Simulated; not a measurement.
# TaCuN2, PBE: a self-consistent calculation at fixed positions

Program: an electronic-structure code (development build), plane waves with its own PAW datasets. The cell is strained, with displaced atoms. It was generated, and needn't be a real material.

## Input

Lengths are in Å, energies in eV and positions fractional. Keys for the starting density, mixing and convergence are left out.

```yaml
crystal:
  lattice:
    - [3.254369, 0.050313, 0.100564]
    - [-1.583613, 2.706106, -0.023837]
    - [0.15735, -1.764238, 5.961121]
  atoms:
    - { symbol: Ta, position: [0.485871, 0.986542, 0.500052] }
    - { symbol: Cu, position: [0.997889, 0.996252, 0.001639] }
    - { symbol: "N", position: [0.134591, 0.245098, 0.374017] }
    - { symbol: "N", position: [0.872157, 0.760598, 0.638498] }
kpoints:
  mp_grid: { grid: [6, 7, 3], shift: [0.5, 0.0, 0.0] }
magnetization:
  spin_polarized: false
scf:
  occupations: { method: fermi_dirac }
  lower_state_search: "off"
hamiltonian:
  pseudopotentials: { kind: paw }
  xc: pbe
basis:
  ecutwfc: 420
```

## Result

- Free energy: -17325.4739 eV per cell, -4331.3685 eV per atom (its zero depends on the PAW datasets)
- Energy extrapolated to zero smearing: -17325.4734 eV per cell
- Valence electrons: 42
- k-points at the start of the run: 63
- Spin: not polarised

Electrons near each atom are the smooth valence density's integral over a sphere (radii in Å: Ta 1.40, Cu 1.40, N 1.02). The spheres may overlap, only waves up to 11 Å⁻¹ are summed, and the values aren't ionic charges.

| Atom | Electrons |
|---|---|
| Ta 1 | 12.06 |
| Cu 2 | 18.15 |
| N 3 | 5.18 |
| N 4 | 5.12 |

Long-wave Fourier components of the smooth valence density, as its integral over the cell times exp(-iG·r), in electrons:

| h k l | d, Å | Re | Im |
|---|---|---|---|
| 0 0 1 | 5.969 | 0.80 | 0.08 |
| 0 0 2 | 2.985 | 20.4 | -0.24 |
| 1 0 0 | 2.823 | 12.7 | -0.46 |
| 1 -1 0 | 2.705 | 13.0 | -0.18 |
| 0 1 -1 | 2.692 | 12.6 | 0.07 |
| 1 -1 1 | 2.666 | 19.0 | -0.26 |
| 1 0 -1 | 2.651 | 19.7 | 0.84 |
| 0 1 0 | 2.624 | 19.3 | 0.77 |
| 1 0 1 | 2.463 | 12.4 | 0.84 |
| 0 1 -2 | 2.313 | 11.9 | 0.64 |
| 1 -1 -1 | 2.302 | 11.9 | -0.16 |
| 1 -1 2 | 2.231 | 4.49 | -0.10 |
| 0 1 1 | 2.190 | 4.30 | 0.04 |
| 1 0 -2 | 2.156 | 4.19 | -0.17 |

This state isn't known to be the ground state.
